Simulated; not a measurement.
# Pd2Co2F4, a composed functional: a self-consistent calculation at fixed positions

Program: an electronic-structure code (development build), plane waves with its own PAW datasets. The cell is disordered. It was generated, and needn't be a real material.

## Input

Lengths are in Å, energies in eV and positions fractional. Keys for the starting density, mixing and convergence are left out.

```yaml
crystal:
  lattice:
    - [4.375714, 0.285788, 0.232342]
    - [-0.069717, 4.836514, -0.229116]
    - [1.043823, -0.607589, 4.7691]
  atoms:
    - { symbol: Pd, position: [0.264534, 0.621188, 0.824836] }
    - { symbol: Pd, position: [0.457625, 0.819779, 0.312337] }
    - { symbol: Co, position: [0.772135, 0.271761, 0.47074] }
    - { symbol: Co, position: [0.715637, 0.210932, 0.972885] }
    - { symbol: F, position: [0.802011, 0.743592, 0.700463] }
    - { symbol: F, position: [0.94012, 0.605778, 0.251435] }
    - { symbol: F, position: [0.22037, 0.07237, 0.76159] }
    - { symbol: F, position: [0.261684, 0.266081, 0.475472] }
kpoints:
  mp_grid: { grid: [4, 4, 4], shift: [0.5, 0.5, 0.5] }
magnetization:
  spin_polarized: false
scf:
  occupations: { method: fermi_dirac, width: 0.0122 }
  lower_state_search: "off"
hamiltonian:
  pseudopotentials: { kind: paw }
  xc: { exchange: { pbe: 0.73, rpw86: 0.27 }, correlation: pbesol }
basis:
  ecutwfc: 420
```

## Result

- Free energy: -27498.7508 eV per cell, -3437.3438 eV per atom (its zero depends on the PAW datasets)
- Energy extrapolated to zero smearing: -27498.7443 eV per cell
- Valence electrons: 98
- k-points at the start of the run: 32
- Spin: not polarised

Electrons near each atom are the smooth valence density's integral over a sphere (radii in Å: Pd 1.40, Co 1.39, F 0.96). The spheres may overlap, only waves up to 11 Å⁻¹ are summed, and the values aren't ionic charges.

| Atom | Electrons |
|---|---|
| Pd 1 | 17.05 |
| Pd 2 | 17.03 |
| Co 3 | 16.23 |
| Co 4 | 16.04 |
| F 5 | 6.63 |
| F 6 | 6.66 |
| F 7 | 6.67 |
| F 8 | 6.70 |

Long-wave Fourier components of the smooth valence density, as its integral over the cell times exp(-iG·r), in electrons:

| h k l | d, Å | Re | Im |
|---|---|---|---|
| 0 1 0 | 4.748 | -3.05 | -3.99 |
| 0 0 1 | 4.670 | -6.61 | 4.35 |
| 1 0 0 | 4.226 | -7.76 | 6.23 |
| 0 1 -1 | 3.701 | -2.70 | 6.66 |
| 1 0 1 | 3.658 | 9.86 | 6.16 |
| 1 1 0 | 3.320 | 13.7 | -3.03 |
| 0 1 1 | 3.051 | 2.09 | 0.95 |
| 1 -1 0 | 3.015 | -28.9 | 7.65 |
| 1 -1 1 | 2.995 | -5.38 | 12.0 |
| 1 1 1 | 2.809 | -2.44 | 22.7 |
| 1 0 -1 | 2.785 | -9.48 | -6.66 |
| 1 1 -1 | 2.613 | 21.5 | 5.41 |
| 0 2 0 | 2.374 | -31.0 | -11.9 |
| 0 0 2 | 2.335 | -0.24 | 20.8 |

This state isn't known to be the ground state.
